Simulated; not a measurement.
# K2Zn2As2, a composed functional: a self-consistent calculation at fixed positions

Program: an electronic-structure code (development build), plane waves with its own PAW datasets. The cell is a slab in vacuum. It was generated, and needn't be a real material.

## Input

Lengths are in Å, energies in eV and positions fractional. Keys for the starting density, mixing and convergence are left out.

```yaml
crystal:
  lattice:
    - [10.962792, 0.0, 0.0]
    - [0.831404, -4.188235, 0.0]
    - [0.0, 0.0, 20.08385872]
  atoms:
    - { symbol: K, position: [0.887907, 0.602455, 0.57677456] }
    - { symbol: K, position: [0.476966, 0.767763, 0.48834396] }
    - { symbol: Zn, position: [0.779517, 0.609655, 0.42322544] }
    - { symbol: Zn, position: [0.138536, 0.904115, 0.57231471] }
    - { symbol: As, position: [0.170922, 0.441799, 0.49663303] }
    - { symbol: As, position: [0.702787, 0.092308, 0.49232043] }
kpoints:
  mp_grid: { grid: [2, 4, 1], shift: [0.5, 0.5, 0.0] }
magnetization:
  spin_polarized: false
scf:
  occupations: { method: fermi_dirac }
  lower_state_search: "off"
hamiltonian:
  pseudopotentials: { kind: paw }
  xc: { exchange: b88, correlation: pbe }
efield:
  axis: 3
  dipole_correction: true
basis:
  ecutwfc: 420
```

## Result

- Free energy: -19473.3618 eV per cell, -3245.5603 eV per atom (its zero depends on the PAW datasets)
- Energy extrapolated to zero smearing: -19473.3381 eV per cell
- Valence electrons: 72
- k-points at the start of the run: 4
- Spin: not polarised

Electrons near each atom are the smooth valence density's integral over a sphere (radii in Å: K 1.40, Zn 1.40, As 1.40). The spheres may overlap, only waves up to 11 Å⁻¹ are summed, and the values aren't ionic charges.

| Atom | Electrons |
|---|---|
| K 1 | 7.85 |
| K 2 | 7.82 |
| Zn 3 | 10.92 |
| Zn 4 | 11.01 |
| As 5 | 13.78 |
| As 6 | 13.92 |

Long-wave Fourier components of the smooth valence density, as its integral over the cell times exp(-iG·r), in electrons:

| h k l | d, Å | Re | Im |
|---|---|---|---|
| 0 0 1 | 20.084 | -67.6 | 2.06 |
| 1 0 0 | 10.753 | 10.4 | 7.76 |
| 0 0 2 | 10.042 | 55.8 | -3.24 |
| 1 0 1 | 9.480 | -1.67 | -0.94 |
| 1 0 -1 | 9.480 | -15.7 | -12.5 |
| 1 0 2 | 7.339 | -8.24 | -6.17 |
| 1 0 -2 | 7.339 | 16.2 | 14.0 |
| 0 0 3 | 6.695 | -39.8 | 3.03 |
| 1 0 3 | 5.683 | 16.7 | 11.8 |
| 1 0 -3 | 5.683 | -12.4 | -12.4 |
| 2 0 0 | 5.377 | -21.7 | -16.0 |
| 2 0 1 | 5.194 | 22.9 | 20.4 |
| 2 0 -1 | 5.194 | 17.8 | 11.7 |
| 0 0 4 | 5.021 | 23.8 | -1.43 |

This state isn't known to be the ground state.
